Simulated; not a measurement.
# Au4Sm4, r2SCAN: a self-consistent calculation at fixed positions

Program: an electronic-structure code (development build), plane waves with its own PAW datasets. The cell is a known structure type with other elements put in, then strained and with its atoms displaced. It was generated, and needn't be a real material.

## Input

Lengths are in Å, energies in eV and positions fractional. Keys for the starting density, mixing and convergence are left out.

```yaml
crystal:
  lattice:
    - [7.641376, -0.316583, 0.149554]
    - [-0.199627, 4.622902, -0.052772]
    - [0.120815, -0.067607, 6.120797]
  atoms:
    - { symbol: Au, position: [0.02357, 0.247286, 0.628869] }
    - { symbol: Au, position: [0.45938, 0.751367, 0.122606] }
    - { symbol: Au, position: [0.533661, 0.253035, 0.888147] }
    - { symbol: Au, position: [0.977927, 0.777724, 0.375622] }
    - { symbol: Sm, position: [0.188687, 0.270105, 0.112181] }
    - { symbol: Sm, position: [0.318127, 0.747218, 0.624301] }
    - { symbol: Sm, position: [0.678118, 0.255419, 0.377059] }
    - { symbol: Sm, position: [0.823839, 0.742522, 0.881925] }
kpoints:
  mp_grid: { grid: [3, 4, 3], shift: [0.0, 0.0, 0.0] }
magnetization:
  spin_polarized: false
scf:
  occupations: { method: gaussian, width: 0.1473 }
  lower_state_search: standard
hamiltonian:
  pseudopotentials: { kind: paw }
  xc: r2scan
basis:
  ecutwfc: 500
```

## Result

- Free energy: -85672.7620 eV per cell, -10709.0952 eV per atom (its zero depends on the PAW datasets)
- Energy extrapolated to zero smearing: -85672.6638 eV per cell
- Valence electrons: 140
- k-points at the start of the run: 19
- Spin: not polarised

Electrons near each atom are the smooth valence density's integral over a sphere (radii in Å: Au 1.40, Sm 1.40). The spheres may overlap, only waves up to 11 Å⁻¹ are summed, and the values aren't ionic charges.

| Atom | Electrons |
|---|---|
| Au 1 | 17.95 |
| Au 2 | 17.97 |
| Au 3 | 17.97 |
| Au 4 | 17.94 |
| Sm 5 | 13.68 |
| Sm 6 | 13.65 |
| Sm 7 | 13.64 |
| Sm 8 | 13.66 |

Long-wave Fourier components of the smooth valence density, as its integral over the cell times exp(-iG·r), in electrons:

| h k l | d, Å | Re | Im |
|---|---|---|---|
| 1 0 0 | 7.617 | 0.21 | -1.53 |
| 0 0 1 | 6.116 | 2.35 | -0.06 |
| 1 0 1 | 4.860 | -30.4 | 0.99 |
| 1 0 -1 | 4.683 | -28.2 | -2.60 |
| 0 1 0 | 4.610 | 0.07 | -0.14 |
| 1 -1 0 | 4.099 | -0.17 | -0.12 |
| 2 0 0 | 3.808 | 24.5 | 1.63 |
| 1 1 0 | 3.805 | 4.74 | 1.81 |
| 0 1 -1 | 3.717 | -12.9 | 0.23 |
| 0 1 1 | 3.647 | 7.01 | -2.03 |
| 1 -1 1 | 3.467 | 15.8 | -0.87 |
| 1 -1 -1 | 3.346 | 17.0 | 0.06 |
| 2 0 1 | 3.289 | -7.71 | 1.62 |
| 1 1 1 | 3.234 | -17.4 | -0.48 |

This state isn't known to be the ground state.
